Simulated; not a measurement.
# Cu4Si2O8, PBE: a self-consistent calculation at fixed positions

Program: an electronic-structure code (development build), plane waves with its own PAW datasets. The cell is a known structure type with other elements put in, at an estimated volume. It was generated, and needn't be a real material.

## Input

Lengths are in Å, energies in eV and positions fractional. Keys for the starting density, mixing and convergence are left out.

```yaml
crystal:
  lattice:
    - [0.0, 4.14366995, 4.14366995]
    - [4.14366995, 0.0, 4.14366995]
    - [4.14366995, 4.14366995, 0.0]
  atoms:
    - { symbol: Cu, position: [0.625, 0.625, 0.625] }
    - { symbol: Cu, position: [0.125, 0.625, 0.625] }
    - { symbol: Cu, position: [0.625, 0.625, 0.125] }
    - { symbol: Cu, position: [0.625, 0.125, 0.625] }
    - { symbol: Si, position: [0.0, 0.0, 0.0] }
    - { symbol: Si, position: [0.25, 0.25, 0.25] }
    - { symbol: O, position: [0.3685, 0.3685, 0.3685] }
    - { symbol: O, position: [0.3555, 0.8815, 0.8815] }
    - { symbol: O, position: [0.3685, 0.3685, 0.8945] }
    - { symbol: O, position: [0.8815, 0.3555, 0.8815] }
    - { symbol: O, position: [0.8945, 0.3685, 0.3685] }
    - { symbol: O, position: [0.8815, 0.8815, 0.8815] }
    - { symbol: O, position: [0.3685, 0.8945, 0.3685] }
    - { symbol: O, position: [0.8815, 0.8815, 0.3555] }
kpoints:
  mp_grid: { grid: [4, 4, 4], shift: [0.0, 0.0, 0.0] }
magnetization:
  spin_polarized: true
scf:
  occupations: { method: fermi_dirac }
hamiltonian:
  pseudopotentials: { kind: paw }
  xc: pbe
basis:
  ecutwfc: 420
```

## Result

- Free energy: -32310.1485 eV per cell, -2307.8677 eV per atom (its zero depends on the PAW datasets)
- Energy extrapolated to zero smearing: -32309.9936 eV per cell
- Valence electrons: 132
- k-points at the start of the run: 8
- Spin: collinear
- Total spin moment of the cell: about 4.0 μB

Electrons near each atom are the smooth valence density's integral over a sphere (radii in Å: Cu 1.40, Si 1.40, O 0.95). The spheres may overlap, only waves up to 11 Å⁻¹ are summed, and the values aren't ionic charges. The spin moments are the program's own, from other spheres that don't overlap.

| Atom | Electrons | Spin moment, μB |
|---|---|---|
| Cu 1 | 18.56 | 0.62 |
| Cu 2 | 18.56 | 0.62 |
| Cu 3 | 18.56 | 0.62 |
| Cu 4 | 18.56 | 0.62 |
| Si 5 | 5.99 | 0.00 |
| Si 6 | 5.99 | 0.00 |
| O 7 | 5.74 | 0.16 |
| O 8 | 5.74 | 0.16 |
| O 9 | 5.74 | 0.16 |
| O 10 | 5.74 | 0.16 |
| O 11 | 5.74 | 0.16 |
| O 12 | 5.74 | 0.16 |
| O 13 | 5.74 | 0.16 |
| O 14 | 5.74 | 0.16 |

Long-wave Fourier components of the smooth valence density, as its integral over the cell times exp(-iG·r), in electrons:

| h k l | d, Å | Re | Im |
|---|---|---|---|
| 0 0 1 | 4.785 | -19.6 | 19.6 |
| 0 1 0 | 4.785 | -19.6 | 19.6 |
| 1 0 0 | 4.785 | -19.6 | 19.6 |
| 1 1 1 | 4.785 | -19.6 | -19.6 |
| 0 1 -1 | 2.930 | 1.81 | 0.00 |
| 1 0 -1 | 2.930 | 1.81 | 0.00 |
| 1 1 2 | 2.930 | 1.81 | 0.00 |
| 1 -1 0 | 2.930 | 1.81 | 0.00 |
| 1 2 1 | 2.930 | 1.81 | 0.00 |
| 2 1 1 | 2.930 | 1.81 | 0.00 |
| 0 1 2 | 2.499 | 19.6 | 19.6 |
| 0 2 1 | 2.499 | 19.6 | 19.6 |
| 1 0 2 | 2.499 | 19.6 | 19.6 |
| 1 1 -1 | 2.499 | 19.6 | -19.6 |

This state isn't known to be the ground state.
